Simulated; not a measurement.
# Ga2F6, a composed functional: a self-consistent calculation at fixed positions

Program: an electronic-structure code (development build), plane waves with its own PAW datasets. The cell is strained, with displaced atoms. It was generated, and needn't be a real material.

## Input

Lengths are in Å, energies in eV and positions fractional. Keys for the starting density, mixing and convergence are left out.

```yaml
crystal:
  lattice:
    - [5.040331, 0.026552, 0.057905]
    - [-2.497171, 4.381653, 0.017425]
    - [-2.462475, 1.497966, 4.375146]
  atoms:
    - { symbol: Ga, position: [0.037128, 0.039791, 0.026394] }
    - { symbol: Ga, position: [0.493358, 0.538394, 0.462781] }
    - { symbol: F, position: [0.138931, 0.604146, 0.282748] }
    - { symbol: F, position: [0.306223, 0.243995, 0.263396] }
    - { symbol: F, position: [0.745075, 0.899593, 0.233588] }
    - { symbol: F, position: [0.877031, 0.361533, 0.739215] }
    - { symbol: F, position: [0.663981, 0.803027, 0.768094] }
    - { symbol: F, position: [0.240151, 0.161094, 0.729557] }
kpoints:
  mp_grid: { grid: [3, 3, 3], shift: [0, 0, 0] }
magnetization:
  spin_polarized: false
scf:
  occupations: { method: cold, width: 0.272 }
hamiltonian:
  pseudopotentials: { kind: paw }
  xc: { exchange: pbesol, correlation: pbesol, exx: { coeff: 0.165 } }
basis:
  ecutwfc: 420
```

## Result

The hybrid ran on the mesh above. Its free energy and density were then corrected to a 4×4×4 mesh, by adding the change that a PBEsol run showed between the two meshes.

- Free energy: -12316.3566 eV per cell, -1539.5446 eV per atom (its zero depends on the PAW datasets)
- Valence electrons: 68
- k-points at the start of the run: 14
- Spin: not polarised

Electrons near each atom are the smooth valence density's integral over a sphere (radii in Å: Ga 1.40, F 0.96). The spheres may overlap, only waves up to 11 Å⁻¹ are summed, and the values aren't ionic charges.

| Atom | Electrons |
|---|---|
| Ga 1 | 13.63 |
| Ga 2 | 13.23 |
| F 3 | 6.81 |
| F 4 | 6.90 |
| F 5 | 6.78 |
| F 6 | 6.76 |
| F 7 | 6.71 |
| F 8 | 6.75 |

Long-wave Fourier components of the smooth valence density, as its integral over the cell times exp(-iG·r), in electrons:

| h k l | d, Å | Re | Im |
|---|---|---|---|
| 0 0 1 | 4.387 | -1.53 | -3.82 |
| 1 0 0 | 4.203 | 3.08 | -3.66 |
| 0 1 0 | 4.142 | 1.64 | -2.99 |
| 1 -1 -1 | 4.121 | -0.51 | 2.69 |
| 0 1 1 | 3.690 | 25.2 | -1.37 |
| 1 -1 0 | 3.646 | 25.1 | 9.20 |
| 1 0 -1 | 3.602 | 25.1 | 0.54 |
| 1 0 1 | 2.672 | 8.20 | 1.76 |
| 1 -1 -2 | 2.613 | 11.3 | -2.32 |
| 0 1 -1 | 2.608 | 12.6 | -3.79 |
| 1 1 0 | 2.544 | -1.25 | -3.86 |
| 1 -2 -1 | 2.521 | 2.88 | 4.37 |
| 2 -1 -1 | 2.520 | 6.49 | 1.97 |
| 0 1 2 | 2.279 | -4.64 | -5.70 |

This state isn't known to be the ground state.
